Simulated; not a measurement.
# IrGe3La, PBE: a self-consistent calculation at fixed positions

Program: an electronic-structure code (development build), plane waves with its own PAW datasets. The cell is a known structure type with other elements put in, at an estimated volume. It was generated, and needn't be a real material.

## Input

Lengths are in Å, energies in eV and positions fractional. Keys for the starting density, mixing and convergence are left out.

```yaml
crystal:
  lattice:
    - [0.0, 4.452456, 0.0]
    - [4.452456, 0.0, 0.0]
    - [2.226228, 2.226228, -5.114813]
  atoms:
    - { symbol: Ir, position: [0.0, 0.0, 0.0] }
    - { symbol: Ge, position: [0.7599, 0.7599, 0.4802] }
    - { symbol: Ge, position: [0.6088, 0.1088, 0.7824] }
    - { symbol: Ge, position: [0.1088, 0.6088, 0.7824] }
    - { symbol: La, position: [0.3455, 0.3455, 0.309] }
kpoints:
  mp_grid: { grid: [5, 5, 4], shift: [0.5, 0.5, 0.0] }
magnetization:
  spin_polarized: false
scf:
  occupations: { method: methfessel_paxton, width: 0.0273 }
  lower_state_search: "off"
hamiltonian:
  pseudopotentials: { kind: paw }
  xc: pbe
basis:
  ecutwfc: 420
```

## Result

- Free energy: -31073.9640 eV per cell, -6214.7928 eV per atom (its zero depends on the PAW datasets)
- Energy extrapolated to zero smearing: -31073.9639 eV per cell
- Valence electrons: 70
- k-points at the start of the run: 33
- Spin: not polarised

Electrons near each atom are the smooth valence density's integral over a sphere (radii in Å: Ir 1.40, Ge 1.40, La 1.40). The spheres may overlap, only waves up to 11 Å⁻¹ are summed, and the values aren't ionic charges.

| Atom | Electrons |
|---|---|
| Ir 1 | 16.11 |
| Ge 2 | 13.12 |
| Ge 3 | 13.11 |
| Ge 4 | 13.11 |
| La 5 | 8.21 |

Long-wave Fourier components of the smooth valence density, as its integral over the cell times exp(-iG·r), in electrons:

| h k l | d, Å | Re | Im |
|---|---|---|---|
| 0 0 1 | 5.115 | 4.23 | 15.2 |
| 0 1 0 | 4.082 | 9.96 | 6.18 |
| 0 1 1 | 4.082 | 9.96 | -6.18 |
| 1 0 0 | 4.082 | 9.96 | 6.18 |
| 1 0 1 | 4.082 | 9.96 | -6.18 |
| 1 1 1 | 3.148 | 4.76 | 0.00 |
| 1 -1 0 | 3.148 | 4.78 | 0.00 |
| 0 1 2 | 2.707 | 10.4 | 9.69 |
| 0 1 -1 | 2.707 | 10.4 | -9.69 |
| 1 0 2 | 2.707 | 10.4 | 9.69 |
| 1 0 -1 | 2.707 | 10.4 | -9.69 |
| 1 1 0 | 2.681 | -4.97 | 21.7 |
| 1 1 2 | 2.681 | -4.97 | -21.7 |
| 1 -1 1 | 2.681 | -4.97 | -21.7 |

This state isn't known to be the ground state.
